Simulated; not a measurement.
# Sr2Ir4, a composed functional: a self-consistent calculation at fixed positions

Program: an electronic-structure code (development build), plane waves with its own PAW datasets. The cell is strained, with displaced atoms. It was generated, and needn't be a real material.

## Input

Lengths are in Å, energies in eV and positions fractional. Keys for the starting density, mixing and convergence are left out.

```yaml
crystal:
  lattice:
    - [-0.173831, 3.765694, 3.799006]
    - [3.774295, -0.132728, 3.757903]
    - [3.734489, 3.684785, -0.092922]
  atoms:
    - { symbol: Sr, position: [0.987658, 0.972345, 0.016753] }
    - { symbol: Sr, position: [0.289074, 0.222761, 0.2272] }
    - { symbol: Ir, position: [0.647234, 0.63615, 0.642594] }
    - { symbol: Ir, position: [0.162365, 0.595625, 0.634895] }
    - { symbol: Ir, position: [0.611718, 0.664545, 0.086891] }
    - { symbol: Ir, position: [0.625634, 0.098958, 0.615599] }
kpoints:
  mp_grid: { grid: [2, 2, 3], shift: [0, 0, 0] }
magnetization:
  spin_polarized: false
scf:
  occupations: { method: fermi_dirac }
hamiltonian:
  pseudopotentials: { kind: paw }
  xc: { preset: r2scan0, exx: 0.064 }
basis:
  ecutwfc: 500
```

## Result

The hybrid ran on the mesh above. Its free energy and density were then corrected to a 4×4×4 mesh, by adding the change that an r2SCAN run showed between the two meshes.

- Free energy: -54901.3596 eV per cell, -9150.2266 eV per atom (its zero depends on the PAW datasets)
- Valence electrons: 88
- k-points at the start of the run: 8
- Spin: not polarised

Electrons near each atom are the smooth valence density's integral over a sphere (radii in Å: Sr 1.40, Ir 1.40). The spheres may overlap, only waves up to 11 Å⁻¹ are summed, and the values aren't ionic charges.

| Atom | Electrons |
|---|---|
| Sr 1 | 8.27 |
| Sr 2 | 8.27 |
| Ir 3 | 16.39 |
| Ir 4 | 16.06 |
| Ir 5 | 16.33 |
| Ir 6 | 16.29 |

Long-wave Fourier components of the smooth valence density, as its integral over the cell times exp(-iG·r), in electrons:

| h k l | d, Å | Re | Im |
|---|---|---|---|
| 1 0 0 | 4.522 | -15.4 | 11.2 |
| 0 1 0 | 4.459 | -7.78 | 15.6 |
| 0 0 1 | 4.396 | -7.90 | 14.7 |
| 1 1 1 | 4.256 | -7.96 | -15.5 |
| 0 1 1 | 3.835 | -2.98 | -1.45 |
| 1 1 0 | 3.823 | -6.03 | 2.26 |
| 1 0 1 | 3.787 | -2.58 | -0.27 |
| 1 -1 0 | 2.774 | 8.25 | 5.63 |
| 1 0 -1 | 2.757 | 7.92 | 1.43 |
| 0 1 -1 | 2.711 | 8.54 | 7.05 |
| 2 1 1 | 2.670 | 8.80 | 10.4 |
| 1 2 1 | 2.661 | 8.50 | 1.38 |
| 1 1 2 | 2.622 | 8.15 | 2.77 |
| 1 -1 -1 | 2.366 | 18.1 | 10.1 |

This state isn't known to be the ground state.
